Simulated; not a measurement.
# BiZr, a composed functional: a self-consistent calculation at fixed positions

Program: an electronic-structure code (development build), plane waves with its own PAW datasets. The cell is a known structure type with other elements put in, then strained and with its atoms displaced. It was generated, and needn't be a real material.

## Input

Lengths are in Å, energies in eV and positions fractional. Keys for the starting density, mixing and convergence are left out.

```yaml
crystal:
  lattice:
    - [-0.176448, 2.82058, 3.009032]
    - [2.790493, -0.24476, 3.077345]
    - [2.625254, 2.723653, -0.079521]
  atoms:
    - { symbol: Bi, position: [0.087948, 0.977042, 0.009642] }
    - { symbol: Zr, position: [0.520359, 0.399726, 0.487406] }
kpoints:
  mp_grid: { grid: [5, 5, 6], shift: [0.0, 0.5, 0.0] }
magnetization:
  spin_polarized: false
scf:
  occupations: { method: gaussian, width: 0.239 }
  lower_state_search: "off"
hamiltonian:
  pseudopotentials: { kind: paw }
  xc: { exchange: r2scan, correlation: pbe }
basis:
  ecutwfc: 500
```

## Result

- Free energy: -16603.0950 eV per cell, -8301.5475 eV per atom (its zero depends on the PAW datasets)
- Energy extrapolated to zero smearing: -16603.0680 eV per cell
- Valence electrons: 27
- k-points at the start of the run: 76
- Spin: not polarised

Electrons near each atom are the smooth valence density's integral over a sphere (radii in Å: Bi 1.40, Zr 1.40). The spheres may overlap, only waves up to 11 Å⁻¹ are summed, and the values aren't ionic charges.

| Atom | Electrons |
|---|---|
| Bi 1 | 13.31 |
| Zr 2 | 10.17 |

Long-wave Fourier components of the smooth valence density, as its integral over the cell times exp(-iG·r), in electrons:

| h k l | d, Å | Re | Im |
|---|---|---|---|
| 0 1 0 | 3.556 | 3.61 | -2.83 |
| 1 0 0 | 3.456 | 0.98 | -3.95 |
| 0 0 1 | 3.278 | 2.25 | -1.04 |
| 1 1 1 | 3.167 | 2.29 | -7.31 |
| 1 1 0 | 3.080 | 12.8 | -0.26 |
| 1 0 1 | 2.876 | 11.8 | -4.62 |
| 0 1 1 | 2.781 | 11.2 | 4.07 |
| 0 1 -1 | 2.156 | 7.94 | 2.91 |
| 1 -1 0 | 2.131 | 6.29 | -5.52 |
| 1 0 -1 | 2.073 | 7.33 | -2.84 |
| 1 2 1 | 2.056 | 5.51 | 1.68 |
| 2 1 1 | 2.052 | 5.42 | -2.42 |
| 1 1 2 | 1.889 | 5.56 | -0.22 |
| 1 2 0 | 1.872 | 2.39 | -3.52 |

This state isn't known to be the ground state.
